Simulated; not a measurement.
# Cu4Si2Mg2S8, PBE: a self-consistent calculation at fixed positions

Program: an electronic-structure code (development build), plane waves with its own PAW datasets. The cell is strained, with displaced atoms. It was generated, and needn't be a real material.

## Input

Lengths are in Å, energies in eV and positions fractional. Keys for the starting density, mixing and convergence are left out.

```yaml
crystal:
  lattice:
    - [7.404316, -0.001605, 0.006791]
    - [-0.001369, 6.290366, 0.008843]
    - [0.005548, 0.008474, 6.037264]
  atoms:
    - { symbol: Cu, position: [0.271388, 0.202156, 0.500364] }
    - { symbol: Cu, position: [0.256185, 0.826113, 0.986253] }
    - { symbol: Cu, position: [0.74607, 0.168253, 0.495349] }
    - { symbol: Cu, position: [0.754975, 0.786226, 0.006752] }
    - { symbol: Si, position: [0.015575, 0.279964, 0.001146] }
    - { symbol: Si, position: [0.509384, 0.702439, 0.484738] }
    - { symbol: Mg, position: [0.013262, 0.636036, 0.501209] }
    - { symbol: Mg, position: [0.515219, 0.363741, 0.99416] }
    - { symbol: S, position: [0.227689, 0.172281, 0.10696] }
    - { symbol: S, position: [0.270166, 0.844254, 0.60439] }
    - { symbol: S, position: [0.798896, 0.135449, 0.133214] }
    - { symbol: S, position: [0.722613, 0.844752, 0.622054] }
    - { symbol: S, position: [0.003254, 0.353406, 0.633118] }
    - { symbol: S, position: [0.52275, 0.727001, 0.177243] }
    - { symbol: S, position: [0.01353, 0.655074, 0.118999] }
    - { symbol: S, position: [0.506625, 0.360479, 0.623239] }
kpoints:
  mp_grid: { grid: [3, 3, 3], shift: [0.0, 0.5, 0.5] }
magnetization:
  spin_polarized: false
scf:
  occupations: { method: fermi_dirac }
  lower_state_search: "off"
hamiltonian:
  pseudopotentials: { kind: paw }
  xc: pbe
basis:
  ecutwfc: 420
```

## Result

- Free energy: -38842.6509 eV per cell, -2427.6657 eV per atom (its zero depends on the PAW datasets)
- Energy extrapolated to zero smearing: -38842.6509 eV per cell
- Valence electrons: 152
- k-points at the start of the run: 14
- Spin: not polarised

Electrons near each atom are the smooth valence density's integral over a sphere (radii in Å: Cu 1.40, Si 1.40, Mg 1.40, S 1.32). The spheres may overlap, only waves up to 11 Å⁻¹ are summed, and the values aren't ionic charges.

| Atom | Electrons |
|---|---|
| Cu 1 | 18.82 |
| Cu 2 | 18.77 |
| Cu 3 | 18.90 |
| Cu 4 | 19.13 |
| Si 5 | 4.42 |
| Si 6 | 4.64 |
| Mg 7 | 9.76 |
| Mg 8 | 9.08 |
| S 9 | 5.83 |
| S 10 | 5.60 |
| S 11 | 5.65 |
| S 12 | 5.72 |
| S 13 | 5.68 |
| S 14 | 5.99 |
| S 15 | 5.55 |
| S 16 | 5.64 |

Long-wave Fourier components of the smooth valence density, as its integral over the cell times exp(-iG·r), in electrons:

| h k l | d, Å | Re | Im |
|---|---|---|---|
| 1 0 0 | 7.404 | -2.11 | 0.32 |
| 0 1 0 | 6.290 | 14.4 | 2.01 |
| 0 0 1 | 6.037 | -1.51 | -0.54 |
| 1 -1 0 | 4.795 | 0.69 | -7.01 |
| 1 1 0 | 4.793 | -5.03 | 7.21 |
| 1 0 1 | 4.683 | -2.68 | -0.62 |
| 1 0 -1 | 4.675 | -8.67 | 2.02 |
| 0 1 1 | 4.362 | 1.06 | 41.7 |
| 0 1 -1 | 4.350 | -1.11 | 45.1 |
| 1 1 1 | 3.760 | 8.36 | -7.91 |
| 1 -1 -1 | 3.756 | 7.70 | -3.30 |
| 1 -1 1 | 3.753 | 14.1 | -6.79 |
| 1 1 -1 | 3.748 | 8.51 | -10.8 |
| 2 0 0 | 3.702 | -43.4 | 1.05 |

This state isn't known to be the ground state.
